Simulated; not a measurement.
# OsZnBa2O6, PBE +U with spin-orbit coupling: a self-consistent calculation at fixed positions

Program: an electronic-structure code (development build), plane waves with its own PAW datasets. The cell is a known structure type with other elements put in, at an estimated volume. It was generated, and needn't be a real material.

## Input

Lengths are in Å, energies in eV and positions fractional. Keys for the starting density, mixing and convergence are left out.

```yaml
crystal:
  lattice:
    - [0.0, 4.01727025, 4.01727025]
    - [4.01727025, 0.0, 4.01727025]
    - [4.01727025, 4.01727025, 0.0]
  atoms:
    - { symbol: Os, position: [0.0, 0.0, 0.0] }
    - { symbol: Zn, position: [0.5, 0.5, 0.5] }
    - { symbol: Ba, position: [0.25, 0.25, 0.25] }
    - { symbol: Ba, position: [0.75, 0.75, 0.75] }
    - { symbol: O, position: [0.763860765, 0.236139235, 0.236139235] }
    - { symbol: O, position: [0.236139235, 0.763860765, 0.763860765] }
    - { symbol: O, position: [0.236139235, 0.763860765, 0.236139235] }
    - { symbol: O, position: [0.763860765, 0.236139235, 0.763860765] }
    - { symbol: O, position: [0.236139235, 0.236139235, 0.763860765] }
    - { symbol: O, position: [0.763860765, 0.763860765, 0.236139235] }
kpoints:
  mp_grid: { grid: [4, 4, 4], shift: [0.0, 0.0, 0.0] }
magnetization:
  noncollinear: true
  spin_orbit: true
scf:
  occupations: { method: gaussian, width: 0.011 }
hamiltonian:
  pseudopotentials: { kind: paw_fr }
  xc: pbe
  hubbard:
    projectors: all-electron-ortho-atomic
    sites: [{ species: Os, l: d, u_eff: 3.1 }]
basis:
  ecutwfc: 420
```

## Result

- Free energy: -30046.8044 eV per cell, -3004.6804 eV per atom (its zero depends on the PAW datasets)
- Energy extrapolated to zero smearing: -30046.8044 eV per cell
- Valence electrons: 84
- k-points at the start of the run: 36 (the crystal's symmetry wasn't imposed)
- Spin: spinor wavefunctions, with every site's spin moment under 0.01 μB

Electrons near each atom are the smooth valence density's integral over a sphere (radii in Å: Os 1.40, Zn 1.40, Ba 1.40, O 0.95). The spheres may overlap, only waves up to 11 Å⁻¹ are summed, and the values aren't ionic charges.

| Atom | Electrons |
|---|---|
| Os 1 | 16.07 |
| Zn 2 | 11.43 |
| Ba 3 | 7.41 |
| Ba 4 | 7.41 |
| O 5 | 5.74 |
| O 6 | 5.74 |
| O 7 | 5.74 |
| O 8 | 5.74 |
| O 9 | 5.74 |
| O 10 | 5.74 |

Eigenvalues of the Hubbard occupation matrices (spin and orbital together):

- Os 1 5d: 0.44 0.44 0.45 0.45 0.46 0.46 0.58 0.58 0.94 0.94

Long-wave Fourier components of the smooth valence density, as its integral over the cell times exp(-iG·r), in electrons:

| h k l | d, Å | Re | Im |
|---|---|---|---|
| 0 0 1 | 4.639 | 4.87 | 0.00 |
| 0 1 0 | 4.639 | 4.87 | 0.00 |
| 1 0 0 | 4.639 | 4.87 | 0.00 |
| 1 1 1 | 4.639 | 4.86 | 0.00 |
| 0 1 1 | 4.017 | 20.6 | 0.00 |
| 1 0 1 | 4.017 | 20.6 | 0.00 |
| 1 1 0 | 4.017 | 20.6 | 0.00 |
| 0 1 -1 | 2.841 | 14.3 | 0.00 |
| 1 0 -1 | 2.841 | 14.3 | 0.00 |
| 1 1 2 | 2.841 | 14.2 | 0.00 |
| 1 -1 0 | 2.841 | 14.3 | 0.00 |
| 1 2 1 | 2.841 | 14.2 | 0.00 |
| 2 1 1 | 2.841 | 14.2 | 0.00 |
| 0 1 2 | 2.422 | -1.17 | 0.00 |

A later search on this cell and these settings reached a state 26 meV per atom lower, so the state above isn't the ground state.
